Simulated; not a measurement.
# Na2Pb6Al2H6, a composed functional: a self-consistent calculation at fixed positions

Program: an electronic-structure code (development build), plane waves with its own PAW datasets. The cell is a stack of two films. It was generated, and needn't be a real material.

## Input

Lengths are in Å, energies in eV and positions fractional. Keys for the starting density, mixing and convergence are left out.

```yaml
crystal:
  lattice:
    - [4.843712, -0.061639, -0.068665]
    - [-0.06002, 4.63444, 0.025647]
    - [-0.209848, 0.080496, 14.06632]
  atoms:
    - { symbol: Na, position: [0.165281, 0.738767, 0.282885] }
    - { symbol: Na, position: [0.195493, 0.733298, 0.670885] }
    - { symbol: Pb, position: [0.173343, 0.256017, 0.09487] }
    - { symbol: Pb, position: [0.173984, 0.227901, 0.479692] }
    - { symbol: Pb, position: [0.683206, 0.737872, 0.10032] }
    - { symbol: Pb, position: [0.660515, 0.743153, 0.47077] }
    - { symbol: Pb, position: [0.679245, 0.25002, 0.282452] }
    - { symbol: Pb, position: [0.6793, 0.241914, 0.668138] }
    - { symbol: Al, position: [0.349357, 0.413876, 0.899459] }
    - { symbol: Al, position: [0.840815, 0.92712, 0.90175] }
    - { symbol: H, position: [0.300669, 0.543565, 0.813983] }
    - { symbol: H, position: [0.026061, 0.601596, 0.920516] }
    - { symbol: H, position: [0.158144, 0.106542, 0.873468] }
    - { symbol: H, position: [0.798143, 0.808723, 0.80901] }
    - { symbol: H, position: [0.653011, 0.244436, 0.882047] }
    - { symbol: H, position: [0.531847, 0.735443, 0.937203] }
kpoints:
  mp_grid: { grid: [4, 4, 2], shift: [0.5, 0.5, 0.0] }
magnetization:
  spin_polarized: false
scf:
  occupations: { method: fermi_dirac, width: 0.0724 }
  lower_state_search: "off"
hamiltonian:
  pseudopotentials: { kind: paw }
  xc: { exchange: { rpbe: 0.22, pbe: 0.78 }, correlation: lda }
basis:
  ecutwfc: 420
```

## Result

- Free energy: -76237.9512 eV per cell, -4764.8719 eV per atom (its zero depends on the PAW datasets)
- Energy extrapolated to zero smearing: -76237.9033 eV per cell
- Valence electrons: 114
- k-points at the start of the run: 16
- Spin: not polarised

Electrons near each atom are the smooth valence density's integral over a sphere (radii in Å: Na 1.40, Pb 1.40, Al 1.40, H 0.66). The spheres may overlap, only waves up to 11 Å⁻¹ are summed, and the values aren't ionic charges.

| Atom | Electrons |
|---|---|
| Na 1 | 8.26 |
| Na 2 | 8.23 |
| Pb 3 | 12.05 |
| Pb 4 | 12.02 |
| Pb 5 | 12.03 |
| Pb 6 | 12.02 |
| Pb 7 | 12.02 |
| Pb 8 | 11.95 |
| Al 9 | 2.63 |
| Al 10 | 2.49 |
| H 11 | 0.84 |
| H 12 | 0.72 |
| H 13 | 0.75 |
| H 14 | 0.79 |
| H 15 | 0.75 |
| H 16 | 0.74 |

Long-wave Fourier components of the smooth valence density, as its integral over the cell times exp(-iG·r), in electrons:

| h k l | d, Å | Re | Im |
|---|---|---|---|
| 0 0 1 | 14.061 | -11.5 | -14.8 |
| 0 0 2 | 7.031 | 3.11 | -15.8 |
| 1 0 0 | 4.841 | -2.90 | 5.20 |
| 0 0 3 | 4.687 | 0.79 | -10.5 |
| 0 1 0 | 4.633 | -1.64 | -4.50 |
| 1 0 -1 | 4.619 | 0.45 | -0.38 |
| 1 0 1 | 4.537 | 4.08 | -1.92 |
| 0 1 1 | 4.415 | -2.25 | 2.79 |
| 0 1 -1 | 4.386 | -1.90 | 1.89 |
| 1 0 -2 | 4.042 | 0.56 | -4.19 |
| 1 0 2 | 3.934 | 1.30 | -3.58 |
| 0 1 2 | 3.888 | -1.24 | 2.89 |
| 0 1 -2 | 3.850 | 3.51 | 1.14 |
| 0 0 4 | 3.515 | 1.06 | 2.49 |

This state isn't known to be the ground state.
